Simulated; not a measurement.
# Dy4Cd4Au4, r2SCAN +U: a self-consistent calculation at fixed positions

Program: an electronic-structure code (development build), plane waves with its own PAW datasets. The cell is a known structure type with other elements put in, at an estimated volume. It was generated, and needn't be a real material.

## Input

Lengths are in Å, energies in eV and positions fractional. Keys for the starting density, mixing and convergence are left out.

```yaml
crystal:
  lattice:
    - [7.479626, 0.0, 0.0]
    - [0.0, 4.425987, 0.0]
    - [0.0, 0.0, 8.953387]
  atoms:
    - { symbol: Dy, position: [0.04325, 0.25, 0.6799] }
    - { symbol: Dy, position: [0.45675, 0.75, 0.1799] }
    - { symbol: Dy, position: [0.54325, 0.25, 0.8201] }
    - { symbol: Dy, position: [0.95675, 0.75, 0.3201] }
    - { symbol: Cd, position: [0.1398, 0.25, 0.05949] }
    - { symbol: Cd, position: [0.3602, 0.75, 0.55949] }
    - { symbol: Cd, position: [0.6398, 0.25, 0.44051] }
    - { symbol: Cd, position: [0.8602, 0.75, 0.94051] }
    - { symbol: Au, position: [0.24977, 0.25, 0.36901] }
    - { symbol: Au, position: [0.25023, 0.75, 0.86901] }
    - { symbol: Au, position: [0.74977, 0.25, 0.13099] }
    - { symbol: Au, position: [0.75023, 0.75, 0.63099] }
kpoints:
  mp_grid: { grid: [3, 4, 2], shift: [0.5, 0.0, 0.0] }
magnetization:
  spin_polarized: false
scf:
  occupations: { method: fermi_dirac }
hamiltonian:
  pseudopotentials: { kind: paw }
  xc: r2scan
  hubbard:
    projectors: all-electron-ortho-atomic
    sites: [{ species: Au, l: d, u_eff: 1.98 }]
basis:
  ecutwfc: 500
```

## Result

- Free energy: -128187.9795 eV per cell, -10682.3316 eV per atom (its zero depends on the PAW datasets)
- Energy extrapolated to zero smearing: -128187.2764 eV per cell
- Valence electrons: 236
- k-points at the start of the run: 12
- Spin: not polarised

Electrons near each atom are the smooth valence density's integral over a sphere (radii in Å: Dy 1.40, Cd 1.40, Au 1.40). The spheres may overlap, only waves up to 11 Å⁻¹ are summed, and the values aren't ionic charges.

| Atom | Electrons |
|---|---|
| Dy 1 | 17.74 |
| Dy 2 | 17.74 |
| Dy 3 | 17.74 |
| Dy 4 | 17.74 |
| Cd 5 | 18.76 |
| Cd 6 | 18.76 |
| Cd 7 | 18.76 |
| Cd 8 | 18.76 |
| Au 9 | 17.94 |
| Au 10 | 17.94 |
| Au 11 | 17.94 |
| Au 12 | 17.94 |

Eigenvalues of the Hubbard occupation matrices (for one spin):

- Au 9 5d: 0.97 0.97 0.97 0.97 0.98
- Au 10 5d: 0.97 0.97 0.97 0.97 0.98
- Au 11 5d: 0.97 0.97 0.97 0.97 0.98
- Au 12 5d: 0.97 0.97 0.97 0.97 0.98

Long-wave Fourier components of the smooth valence density, as the integral over the cell of the density times exp(-iG·r), in electrons:

| h k l | d, Å | Re | Im |
|---|---|---|---|
| 1 0 1 | 5.740 | 13.9 | 0.00 |
| 1 0 -1 | 5.740 | 13.9 | 0.00 |
| 0 0 2 | 4.477 | 3.80 | 0.00 |
| 0 1 1 | 3.968 | -11.3 | 0.00 |
| 0 1 -1 | 3.968 | 11.3 | 0.00 |
| 1 0 2 | 3.841 | 11.7 | 0.00 |
| 1 0 -2 | 3.841 | -11.7 | 0.00 |
| 2 0 0 | 3.740 | -17.5 | 0.00 |
| 2 0 1 | 3.451 | 4.55 | 0.00 |
| 2 0 -1 | 3.451 | -4.55 | 0.00 |
| 1 1 2 | 2.901 | -59.4 | 0.00 |
| 1 1 -2 | 2.901 | 59.4 | 0.00 |
| 1 -1 2 | 2.901 | 59.4 | 0.00 |
| 1 -1 -2 | 2.901 | -59.4 | 0.00 |

This state isn't known to be the ground state. Spin polarisation was switched off, and a magnetic state may lie much lower.
